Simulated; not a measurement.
# Sc2Si2Hf, a composed functional: a self-consistent calculation at fixed positions

Program: an electronic-structure code (development build), plane waves with its own PAW datasets. The cell is a known structure type with other elements put in, at an estimated volume. It was generated, and needn't be a real material.

## Input

Lengths are in Å, energies in eV and positions fractional. Keys for the starting density, mixing and convergence are left out.

```yaml
crystal:
  lattice:
    - [0.0, 4.081009, 0.0]
    - [4.081009, 0.0, 0.0]
    - [2.040504, 2.040504, -5.264938]
  atoms:
    - { symbol: Sc, position: [0.75, 0.25, 0.5] }
    - { symbol: Sc, position: [0.25, 0.75, 0.5] }
    - { symbol: Si, position: [0.375, 0.375, 0.25] }
    - { symbol: Si, position: [0.625, 0.625, 0.75] }
    - { symbol: Hf, position: [0.0, 0.0, 0.0] }
kpoints:
  mp_grid: { grid: [3, 3, 3], shift: [0, 0, 0] }
magnetization:
  spin_polarized: false
scf:
  occupations: { method: fermi_dirac }
hamiltonian:
  pseudopotentials: { kind: paw }
  xc: { exchange: pbe, correlation: pbe, exx: { coeff: 0.054 } }
basis:
  ecutwfc: 420
```

## Result

The hybrid ran on the mesh above. Its free energy and density were then corrected to a 5×5×4 mesh, by adding the change that a PBE run showed between the two meshes.

- Free energy: -21264.2443 eV per cell, -4252.8489 eV per atom (its zero depends on the PAW datasets)
- Valence electrons: 56
- k-points at the start of the run: 6
- Spin: not polarised

Electrons near each atom are the smooth valence density's integral over a sphere (radii in Å: Sc 1.40, Si 1.40, Hf 1.40). The spheres may overlap, only waves up to 11 Å⁻¹ are summed, and the values aren't ionic charges.

| Atom | Electrons |
|---|---|
| Sc 1 | 10.21 |
| Sc 2 | 10.21 |
| Si 3 | 3.76 |
| Si 4 | 3.76 |
| Hf 5 | 23.66 |

Long-wave Fourier components of the smooth valence density, as its integral over the cell times exp(-iG·r), in electrons:

| h k l | d, Å | Re | Im |
|---|---|---|---|
| 0 0 1 | 5.265 | 4.26 | 0.00 |
| 0 1 0 | 3.805 | 17.2 | 0.00 |
| 0 1 1 | 3.805 | 17.2 | 0.00 |
| 1 0 0 | 3.805 | 17.2 | 0.00 |
| 1 0 1 | 3.805 | 17.2 | 0.00 |
| 1 1 1 | 2.886 | 6.54 | 0.00 |
| 1 -1 0 | 2.886 | 6.54 | 0.00 |
| 0 1 2 | 2.661 | 16.9 | 0.00 |
| 0 1 -1 | 2.661 | 16.9 | 0.00 |
| 1 0 2 | 2.661 | 16.9 | 0.00 |
| 1 0 -1 | 2.661 | 16.9 | 0.00 |
| 0 0 2 | 2.632 | 25.3 | 0.00 |
| 1 1 0 | 2.530 | 26.0 | 0.00 |
| 1 1 2 | 2.530 | 26.0 | 0.00 |

This state isn't known to be the ground state.
